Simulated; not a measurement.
# Cr2O2Br2Pb2Au4Pr4, PBE: a self-consistent calculation at fixed positions

Program: an electronic-structure code (development build), plane waves with its own PAW datasets. The cell is a stack of two films. It was generated, and needn't be a real material.

## Input

Lengths are in Å, energies in eV and positions fractional. Keys for the starting density, mixing and convergence are left out.

```yaml
crystal:
  lattice:
    - [3.650738, -0.010562, 0.001369]
    - [-0.030412, 10.582499, -0.002206]
    - [0.003967, -0.002219, 10.540816]
  atoms:
    - { symbol: Cr, position: [0.980091, 0.047116, 0.188602] }
    - { symbol: Cr, position: [0.503368, 0.80759, 0.091802] }
    - { symbol: O, position: [0.552661, 0.958157, 0.211444] }
    - { symbol: O, position: [0.021049, 0.902358, 0.063913] }
    - { symbol: Br, position: [0.523671, 0.244133, 0.112343] }
    - { symbol: Br, position: [0.023897, 0.620377, 0.150054] }
    - { symbol: Pb, position: [0.476278, 0.239582, 0.532677] }
    - { symbol: Pb, position: [0.425012, 0.734646, 0.536841] }
    - { symbol: Au, position: [0.469244, 0.497988, 0.700012] }
    - { symbol: Au, position: [0.454626, 0.086613, 0.857341] }
    - { symbol: Au, position: [0.440691, 0.976043, 0.366272] }
    - { symbol: Au, position: [0.472047, 0.879301, 0.852575] }
    - { symbol: Pr, position: [0.938505, 0.481414, 0.438893] }
    - { symbol: Pr, position: [0.947185, 0.318944, 0.867893] }
    - { symbol: Pr, position: [0.933741, 0.986951, 0.620803] }
    - { symbol: Pr, position: [0.942951, 0.66765, 0.860793] }
kpoints:
  mp_grid: { grid: [5, 2, 2], shift: [0.0, 0.0, 0.5] }
magnetization:
  spin_polarized: false
scf:
  occupations: { method: fermi_dirac }
  lower_state_search: "off"
hamiltonian:
  pseudopotentials: { kind: paw }
  xc: pbe
basis:
  ecutwfc: 420
```

## Result

- Free energy: -117600.4022 eV per cell, -7350.0251 eV per atom (its zero depends on the PAW datasets)
- Energy extrapolated to zero smearing: -117599.2531 eV per cell
- Valence electrons: 210
- k-points at the start of the run: 10
- Spin: not polarised

Electrons near each atom are the smooth valence density's integral over a sphere (radii in Å: Cr 1.40, O 0.95, Br 1.40, Pb 1.40, Au 1.40, Pr 1.40). The spheres may overlap, only waves up to 11 Å⁻¹ are summed, and the values aren't ionic charges.

| Atom | Electrons |
|---|---|
| Cr 1 | 13.53 |
| Cr 2 | 13.30 |
| O 3 | 5.99 |
| O 4 | 5.56 |
| Br 5 | 6.07 |
| Br 6 | 6.07 |
| Pb 7 | 12.05 |
| Pb 8 | 12.05 |
| Au 9 | 17.85 |
| Au 10 | 18.20 |
| Au 11 | 18.55 |
| Au 12 | 18.30 |
| Pr 13 | 10.40 |
| Pr 14 | 10.40 |
| Pr 15 | 10.40 |
| Pr 16 | 10.47 |

Long-wave Fourier components of the smooth valence density, as its integral over the cell times exp(-iG·r), in electrons:

| h k l | d, Å | Re | Im |
|---|---|---|---|
| 0 1 0 | 10.582 | 40.9 | 16.2 |
| 0 0 1 | 10.541 | 6.60 | 22.9 |
| 0 1 -1 | 7.470 | 15.0 | 31.4 |
| 0 1 1 | 7.467 | 22.0 | -11.5 |
| 0 2 0 | 5.291 | 27.9 | 9.70 |
| 0 0 2 | 5.270 | -3.18 | 8.20 |
| 0 2 -1 | 4.730 | -16.2 | 9.46 |
| 0 2 1 | 4.728 | -13.5 | -2.02 |
| 0 1 -2 | 4.718 | -13.0 | -8.39 |
| 0 1 2 | 4.717 | -0.47 | 14.6 |
| 0 2 -2 | 3.735 | -33.8 | -3.64 |
| 0 2 2 | 3.733 | -39.5 | 17.0 |
| 1 0 0 | 3.651 | -43.0 | -6.39 |
| 0 3 0 | 3.527 | 5.06 | 5.17 |

This state isn't known to be the ground state.
